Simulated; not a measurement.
# SrFeO3, a composed functional: a self-consistent calculation at fixed positions

Program: an electronic-structure code (development build), plane waves with its own PAW datasets. The cell is a known structure type with other elements put in, at an estimated volume. It was generated, and needn't be a real material.

## Input

Lengths are in Å, energies in eV and positions fractional. Keys for the starting density, mixing and convergence are left out.

```yaml
crystal:
  lattice:
    - [4.032466, 0.0, 0.0]
    - [0.0, 4.032466, 0.0]
    - [0.0, 0.0, 4.032466]
  atoms:
    - { symbol: Sr, position: [0.0, 0.0, 0.0], spin: 0.0 }
    - { symbol: Fe, position: [0.5, 0.5, 0.5], spin: 4.0 }
    - { symbol: O, position: [0.0, 0.0, 0.5], spin: 0.0 }
    - { symbol: O, position: [0.5, 0.0, 0.0], spin: 0.0 }
    - { symbol: O, position: [0.0, 0.5, 0.0], spin: 0.0 }
kpoints:
  mp_grid: { grid: [5, 5, 5], shift: [0, 0, 0] }
magnetization:
  spin_polarized: true
scf:
  occupations: { method: fermi_dirac, width: 0.0204 }
hamiltonian:
  pseudopotentials: { kind: paw }
  xc:
    exchange: pbe
    correlation: pbe
    exx: { coeff: 0.439, omega: 0.321 }
basis:
  ecutwfc: 420
```

## Result

- Free energy: -9719.6058 eV per cell, -1943.9212 eV per atom (its zero depends on the PAW datasets)
- Energy extrapolated to zero smearing: -9719.6050 eV per cell
- Valence electrons: 44
- k-points at the start of the run: 10
- Spin: collinear
- Total spin moment of the cell: about 6.0 μB

Electrons near each atom are the smooth valence density's integral over a sphere (radii in Å: Sr 1.40, Fe 1.40, O 0.95). The spheres may overlap, only waves up to 11 Å⁻¹ are summed, and the values aren't ionic charges. The spin moments are the program's own, from other spheres that don't overlap.

| Atom | Electrons | Spin moment, μB |
|---|---|---|
| Sr 1 | 9.41 | 0.27 |
| Fe 2 | 14.23 | 3.84 |
| O 3 | 5.66 | 0.61 |
| O 4 | 5.67 | 0.59 |
| O 5 | 5.66 | 0.61 |

Long-wave Fourier components of the smooth valence density, as its integral over the cell times exp(-iG·r), in electrons:

| h k l | d, Å | Re | Im |
|---|---|---|---|
| 0 0 1 | 4.032 | -1.10 | 0.00 |
| 0 1 0 | 4.032 | -1.10 | 0.00 |
| 1 0 0 | 4.032 | -1.21 | 0.00 |
| 0 1 1 | 2.851 | 10.8 | 0.00 |
| 0 1 -1 | 2.851 | 10.8 | 0.00 |
| 1 0 1 | 2.851 | 10.9 | 0.00 |
| 1 0 -1 | 2.851 | 10.9 | 0.00 |
| 1 1 0 | 2.851 | 10.9 | 0.00 |
| 1 -1 0 | 2.851 | 10.9 | 0.00 |
| 1 1 1 | 2.328 | -17.3 | 0.00 |
| 1 1 -1 | 2.328 | -17.3 | 0.00 |
| 1 -1 1 | 2.328 | -17.3 | 0.00 |
| 1 -1 -1 | 2.328 | -17.3 | 0.00 |
| 0 0 2 | 2.016 | 20.1 | 0.00 |

This state isn't known to be the ground state.
